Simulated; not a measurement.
# Ba2FeO6Mg, LDA +U: a self-consistent calculation at fixed positions

Program: an electronic-structure code (development build), plane waves with its own PAW datasets. The cell is a known structure type with other elements put in, then strained and with its atoms displaced. It was generated, and needn't be a real material.

## Input

Lengths are in Å, energies in eV and positions fractional. Keys for the starting density, mixing and convergence are left out.

```yaml
crystal:
  lattice:
    - [-0.051117, 3.805298, 3.774433]
    - [3.894639, -0.08622, 3.809536]
    - [3.8985, 3.844262, -0.090081]
  atoms:
    - { symbol: Ba, position: [0.253079, 0.241988, 0.231186] }
    - { symbol: Ba, position: [0.723265, 0.759247, 0.730052] }
    - { symbol: Fe, position: [0.99484, 0.04635, 0.965092], spin: 4.0 }
    - { symbol: O, position: [0.757487, 0.290504, 0.237144] }
    - { symbol: O, position: [0.261029, 0.74782, 0.221911] }
    - { symbol: O, position: [0.263466, 0.749651, 0.743129] }
    - { symbol: O, position: [0.763895, 0.239969, 0.765456] }
    - { symbol: O, position: [0.271193, 0.232151, 0.758512] }
    - { symbol: O, position: [0.763649, 0.74893, 0.248356] }
    - { symbol: Mg, position: [0.513224, 0.504194, 0.495689] }
kpoints:
  mp_grid: { grid: [4, 4, 4], shift: [0.5, 0.5, 0.0] }
magnetization:
  spin_polarized: true
scf:
  occupations: { method: cold, width: 0.2698 }
hamiltonian:
  pseudopotentials: { kind: paw }
  xc: lda
  hubbard:
    projectors: all-electron-ortho-atomic
    sites:
      - { species: Fe, l: d, u_eff: 5.26 }
      - { species: O, l: p, u_eff: 0.0 }
    v: [{ species: [Fe, O], l: [d, p], v: 0.85, r_cut: 2.0 }]
basis:
  ecutwfc: 420
```

## Result

- Free energy: -21213.7286 eV per cell, -2121.3729 eV per atom (its zero depends on the PAW datasets)
- Energy extrapolated to zero smearing: -21213.7570 eV per cell
- Valence electrons: 82
- k-points at the start of the run: 32
- Spin: collinear
- Total spin moment of the cell: about 1.8 μB

Electrons near each atom are the smooth valence density's integral over a sphere (radii in Å: Ba 1.40, Fe 1.40, O 0.95, Mg 1.40). The spheres may overlap, only waves up to 11 Å⁻¹ are summed, and the values aren't ionic charges. The spin moments are the program's own, from other spheres that don't overlap.

| Atom | Electrons | Spin moment, μB |
|---|---|---|
| Ba 1 | 7.52 | 0.00 |
| Ba 2 | 7.54 | 0.00 |
| Fe 3 | 17.08 | 2.59 |
| O 4 | 5.63 | -0.22 |
| O 5 | 5.55 | -0.48 |
| O 6 | 5.61 | -0.29 |
| O 7 | 5.75 | 0.15 |
| O 8 | 5.69 | 0.04 |
| O 9 | 5.59 | -0.39 |
| Mg 10 | 10.65 | 0.00 |

Long-wave Fourier components of the smooth valence density, as its integral over the cell times exp(-iG·r), in electrons:

| h k l | d, Å | Re | Im |
|---|---|---|---|
| 0 0 1 | 4.526 | 6.64 | 2.68 |
| 0 1 0 | 4.520 | 4.55 | -3.33 |
| 1 0 0 | 4.464 | 3.53 | 1.05 |
| 1 1 1 | 4.386 | 5.74 | 0.35 |
| 0 1 1 | 3.922 | 20.3 | -0.29 |
| 1 0 1 | 3.866 | 20.2 | -0.23 |
| 1 1 0 | 3.835 | 19.7 | -6.61 |
| 1 -1 0 | 2.771 | 14.3 | 2.53 |
| 0 1 -1 | 2.768 | 13.5 | -8.60 |
| 1 0 -1 | 2.762 | 14.5 | -2.21 |
| 1 1 2 | 2.736 | 14.5 | 2.77 |
| 1 2 1 | 2.722 | 14.3 | -0.65 |
| 2 1 1 | 2.679 | 14.1 | 0.75 |
| 1 -1 -1 | 2.367 | 3.65 | 1.68 |

This state isn't known to be the ground state.
